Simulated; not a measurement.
# V5Eu, PBE: a self-consistent calculation at fixed positions

Program: an electronic-structure code (development build), plane waves with its own PAW datasets. The cell is a known structure type with other elements put in, at an estimated volume. It was generated, and needn't be a real material.

## Input

Lengths are in Å, energies in eV and positions fractional. Keys for the starting density, mixing and convergence are left out.

```yaml
crystal:
  lattice:
    - [5.3209303, 0.0, 0.0]
    - [-2.66046566, 4.60806594, 0.0]
    - [0.0, 0.0, 4.34354971]
  atoms:
    - { symbol: V, position: [0.3333, 0.6667, 0.0], spin: 2.0 }
    - { symbol: V, position: [0.6666, 0.3333, 0.0], spin: -2.0 }
    - { symbol: V, position: [0.5, 0.0, 0.5], spin: 2.0 }
    - { symbol: V, position: [0.5, 0.5, 0.5], spin: -2.0 }
    - { symbol: V, position: [0.0, 0.5, 0.5], spin: 2.0 }
    - { symbol: Eu, position: [0.0, 0.0, 0.0], spin: -7.0 }
kpoints:
  mp_grid: { grid: [4, 4, 4], shift: [0.0, 0.0, 0.0] }
magnetization:
  spin_polarized: true
scf:
  occupations: { method: fermi_dirac, width: 0.064 }
hamiltonian:
  pseudopotentials: { kind: paw }
  xc: pbe
basis:
  ecutwfc: 420
```

## Result

- Free energy: -23325.7987 eV per cell, -3887.6331 eV per atom (its zero depends on the PAW datasets)
- Energy extrapolated to zero smearing: -23325.7152 eV per cell
- Valence electrons: 82
- k-points at the start of the run: 30
- Spin: collinear
- Total spin moment of the cell: about -5.6 μB

Electrons near each atom are the smooth valence density's integral over a sphere (radii in Å: V 1.40, Eu 1.40). The spheres may overlap, only waves up to 11 Å⁻¹ are summed, and the values aren't ionic charges. The spin moments are the program's own, from other spheres that don't overlap.

| Atom | Electrons | Spin moment, μB |
|---|---|---|
| V 1 | 12.26 | 0.52 |
| V 2 | 12.26 | 0.52 |
| V 3 | 12.29 | 0.36 |
| V 4 | 12.29 | -0.74 |
| V 5 | 12.29 | 0.36 |
| Eu 6 | 14.86 | -6.51 |

Long-wave Fourier components of the smooth valence density, as its integral over the cell times exp(-iG·r), in electrons:

| h k l | d, Å | Re | Im |
|---|---|---|---|
| 0 1 0 | 4.608 | -8.21 | 0.00 |
| 1 -1 0 | 4.608 | -8.21 | 0.00 |
| 1 0 0 | 4.608 | -8.21 | 0.00 |
| 0 0 1 | 4.343 | 2.26 | 0.00 |
| 0 1 1 | 3.161 | 10.2 | 0.00 |
| 0 1 -1 | 3.161 | 10.2 | 0.00 |
| 1 -1 1 | 3.161 | 10.1 | 0.00 |
| 1 -1 -1 | 3.161 | 10.1 | 0.00 |
| 1 0 1 | 3.161 | 10.2 | 0.00 |
| 1 0 -1 | 3.161 | 10.2 | 0.00 |
| 1 -2 0 | 2.660 | 16.2 | 0.00 |
| 1 1 0 | 2.660 | 16.3 | 0.00 |
| 2 -1 0 | 2.660 | 16.2 | 0.01 |
| 0 2 0 | 2.304 | 20.5 | 0.00 |

This state isn't known to be the ground state.
